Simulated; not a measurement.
# Pr4As4, PBE: a self-consistent calculation at fixed positions

Program: an electronic-structure code (development build), plane waves with its own PAW datasets. The cell is strained, with displaced atoms. It was generated, and needn't be a real material.

## Input

Lengths are in Å, energies in eV and positions fractional. Keys for the starting density, mixing and convergence are left out.

```yaml
crystal:
  lattice:
    - [-3.005751, -0.004612, 2.994841]
    - [2.999719, -5.988937, 2.998034]
    - [3.039334, 6.019327, 3.019199]
  atoms:
    - { symbol: Pr, position: [0.026828, 0.964464, 0.00134] }
    - { symbol: Pr, position: [0.027968, 0.505517, 0.491041] }
    - { symbol: Pr, position: [0.571749, 0.032676, 0.50429] }
    - { symbol: Pr, position: [0.450721, 0.491006, 0.974568] }
    - { symbol: As, position: [0.972239, 0.195123, 0.765982] }
    - { symbol: As, position: [0.989385, 0.752093, 0.227326] }
    - { symbol: As, position: [0.562305, 0.21441, 0.267934] }
    - { symbol: As, position: [0.497826, 0.73588, 0.718097] }
kpoints:
  mp_grid: { grid: [4, 3, 3], shift: [0.5, 0.5, 0.5] }
magnetization:
  spin_polarized: false
scf:
  occupations: { method: fermi_dirac }
  lower_state_search: "off"
hamiltonian:
  pseudopotentials: { kind: paw }
  xc: pbe
basis:
  ecutwfc: 420
```

## Result

- Free energy: -47170.2079 eV per cell, -5896.2760 eV per atom (its zero depends on the PAW datasets)
- Energy extrapolated to zero smearing: -47169.3012 eV per cell
- Valence electrons: 112
- k-points at the start of the run: 18
- Spin: not polarised

Electrons near each atom are the smooth valence density's integral over a sphere (radii in Å: Pr 1.40, As 1.40). The spheres may overlap, only waves up to 11 Å⁻¹ are summed, and the values aren't ionic charges.

| Atom | Electrons |
|---|---|
| Pr 1 | 10.48 |
| Pr 2 | 10.39 |
| Pr 3 | 10.61 |
| Pr 4 | 10.36 |
| As 5 | 14.28 |
| As 6 | 14.23 |
| As 7 | 14.26 |
| As 8 | 14.20 |

Long-wave Fourier components of the smooth valence density, as its integral over the cell times exp(-iG·r), in electrons:

| h k l | d, Å | Re | Im |
|---|---|---|---|
| 0 0 1 | 6.975 | -1.10 | 1.20 |
| 0 1 0 | 6.928 | 6.29 | 1.07 |
| 0 1 -1 | 6.004 | 0.54 | 3.55 |
| 0 1 1 | 4.262 | 0.34 | 1.78 |
| 1 0 0 | 4.243 | 1.68 | 5.75 |
| 0 1 -2 | 3.633 | -17.7 | 1.76 |
| 1 0 -1 | 3.632 | 2.55 | -2.88 |
| 1 -1 0 | 3.621 | -3.40 | 3.70 |
| 1 0 1 | 3.618 | 9.39 | -7.80 |
| 1 1 0 | 3.616 | 9.26 | 10.1 |
| 0 2 -1 | 3.613 | -3.90 | 4.88 |
| 0 0 2 | 3.487 | -15.9 | -0.36 |
| 1 1 -1 | 3.469 | -16.9 | -7.73 |
| 0 2 0 | 3.464 | -14.9 | -13.1 |

This state isn't known to be the ground state.
